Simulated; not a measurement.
# La2S2O2Cu2, HSE06: a self-consistent calculation at fixed positions

Program: an electronic-structure code (development build), plane waves with its own PAW datasets. The cell is a known structure type with other elements put in, at an estimated volume. It was generated, and needn't be a real material.

## Input

Lengths are in Å, energies in eV and positions fractional. Keys for the starting density, mixing and convergence are left out.

```yaml
crystal:
  lattice:
    - [3.981144, 0.0, 0.0]
    - [0.0, 3.981144, 0.0]
    - [0.0, 0.0, 8.871677]
  atoms:
    - { symbol: La, position: [0.25, 0.25, 0.13612] }
    - { symbol: La, position: [0.75, 0.75, 0.86388] }
    - { symbol: S, position: [0.25, 0.25, 0.69432] }
    - { symbol: S, position: [0.75, 0.75, 0.30568] }
    - { symbol: O, position: [0.75, 0.25, 0.0] }
    - { symbol: O, position: [0.25, 0.75, 0.0] }
    - { symbol: Cu, position: [0.75, 0.25, 0.5] }
    - { symbol: Cu, position: [0.25, 0.75, 0.5] }
kpoints:
  mp_grid: { grid: [3, 3, 1], shift: [0, 0, 0] }
magnetization:
  spin_polarized: false
scf:
  occupations: { method: fermi_dirac }
hamiltonian:
  pseudopotentials: { kind: paw }
  xc: hse06
basis:
  ecutwfc: 420
```

## Result

The hybrid ran on the mesh above. Its free energy and density were then corrected to a 5×5×2 mesh, by adding the change that a PBE run showed between the two meshes.

- Free energy: -28708.7988 eV per cell, -3588.5999 eV per atom (its zero depends on the PAW datasets)
- Valence electrons: 84
- k-points at the start of the run: 3
- Spin: not polarised

Electrons near each atom are the smooth valence density's integral over a sphere (radii in Å: La 1.40, S 1.32, O 0.95, Cu 1.40). The spheres may overlap, only waves up to 11 Å⁻¹ are summed, and the values aren't ionic charges.

| Atom | Electrons |
|---|---|
| La 1 | 8.33 |
| La 2 | 8.33 |
| S 3 | 5.32 |
| S 4 | 5.32 |
| O 5 | 5.80 |
| O 6 | 5.80 |
| Cu 7 | 18.21 |
| Cu 8 | 18.21 |

Long-wave Fourier components of the smooth valence density, as its integral over the cell times exp(-iG·r), in electrons:

| h k l | d, Å | Re | Im |
|---|---|---|---|
| 0 0 1 | 8.872 | -16.1 | 0.00 |
| 0 0 2 | 4.436 | 35.9 | 0.00 |
| 0 1 1 | 3.632 | -1.43 | 0.00 |
| 0 1 -1 | 3.632 | 1.43 | 0.00 |
| 1 0 1 | 3.632 | -1.43 | 0.00 |
| 1 0 -1 | 3.632 | 1.43 | 0.00 |
| 0 1 2 | 2.963 | -11.2 | 0.00 |
| 0 1 -2 | 2.963 | 11.2 | 0.00 |
| 1 0 2 | 2.963 | -11.2 | 0.00 |
| 1 0 -2 | 2.963 | 11.2 | 0.00 |
| 0 0 3 | 2.957 | -22.1 | 0.00 |
| 1 1 0 | 2.815 | 25.4 | 0.00 |
| 1 -1 0 | 2.815 | -25.4 | 0.00 |
| 1 1 1 | 2.683 | -22.1 | 0.00 |

This state isn't known to be the ground state.
